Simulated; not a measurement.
# Ti4Cu2Ni2O4, r2SCAN: a self-consistent calculation at fixed positions

Program: an electronic-structure code (development build), plane waves with its own PAW datasets. The cell is a known structure type with other elements put in, at an estimated volume. It was generated, and needn't be a real material.

## Input

Lengths are in Å, energies in eV and positions fractional. Keys for the starting density, mixing and convergence are left out.

```yaml
crystal:
  lattice:
    - [0.0, 5.77252545, 0.0]
    - [3.33277284, 0.0, 0.0]
    - [-1.66638642, 0.96208488, 7.87211]
  atoms:
    - { symbol: Ti, position: [0.12665, 0.62005, 0.2401] }
    - { symbol: Ti, position: [0.62665, 0.12005, 0.2401] }
    - { symbol: Ti, position: [0.37335, 0.87995, 0.7599] }
    - { symbol: Ti, position: [0.87335, 0.37995, 0.7599] }
    - { symbol: Cu, position: [0.25, 0.25, 0.5] }
    - { symbol: Cu, position: [0.75, 0.75, 0.5] }
    - { symbol: Ni, position: [0.0, 0.0, 0.0] }
    - { symbol: Ni, position: [0.5, 0.5, 0.0] }
    - { symbol: O, position: [0.282, 0.154, 0.308] }
    - { symbol: O, position: [0.782, 0.654, 0.308] }
    - { symbol: O, position: [0.218, 0.346, 0.692] }
    - { symbol: O, position: [0.718, 0.846, 0.692] }
kpoints:
  mp_grid: { grid: [3, 6, 3], shift: [0.0, 0.5, 0.5] }
magnetization:
  spin_polarized: true
scf:
  occupations: { method: gaussian, width: 0.0124 }
hamiltonian:
  pseudopotentials: { kind: paw }
  xc: r2scan
basis:
  ecutwfc: 500
```

## Result

- Free energy: -37242.3848 eV per cell, -3103.5321 eV per atom (its zero depends on the PAW datasets)
- Energy extrapolated to zero smearing: -37242.3846 eV per cell
- Valence electrons: 146
- k-points at the start of the run: 27
- Spin: collinear, with every site's spin moment under 0.01 μB

Electrons near each atom are the smooth valence density's integral over a sphere (radii in Å: Ti 1.40, Cu 1.40, Ni 1.38, O 0.95). The spheres may overlap, only waves up to 11 Å⁻¹ are summed, and the values aren't ionic charges.

| Atom | Electrons |
|---|---|
| Ti 1 | 11.28 |
| Ti 2 | 11.28 |
| Ti 3 | 11.28 |
| Ti 4 | 11.28 |
| Cu 5 | 21.70 |
| Cu 6 | 21.70 |
| Ni 7 | 17.50 |
| Ni 8 | 17.50 |
| O 9 | 6.16 |
| O 10 | 6.16 |
| O 11 | 6.16 |
| O 12 | 6.16 |

Long-wave Fourier components of the smooth valence density, as its integral over the cell times exp(-iG·r), in electrons:

| h k l | d, Å | Re | Im |
|---|---|---|---|
| 0 0 1 | 7.872 | -7.12 | 0.00 |
| 0 0 2 | 3.936 | 13.3 | 0.00 |
| 1 1 0 | 2.865 | -18.2 | 0.00 |
| 1 -1 1 | 2.865 | -18.2 | 0.00 |
| 2 0 0 | 2.865 | -18.2 | 0.00 |
| 1 1 -1 | 2.804 | 38.8 | 0.00 |
| 1 -1 0 | 2.804 | 38.8 | 0.00 |
| 2 0 1 | 2.804 | 38.8 | 0.00 |
| 0 0 3 | 2.624 | 7.42 | 0.00 |
| 1 1 1 | 2.593 | 77.1 | 0.00 |
| 1 -1 2 | 2.593 | 77.1 | 0.00 |
| 2 0 -1 | 2.593 | 77.1 | 0.00 |
| 1 1 -2 | 2.463 | 2.42 | 0.00 |
| 1 -1 -1 | 2.463 | 2.42 | 0.00 |

This state isn't known to be the ground state.
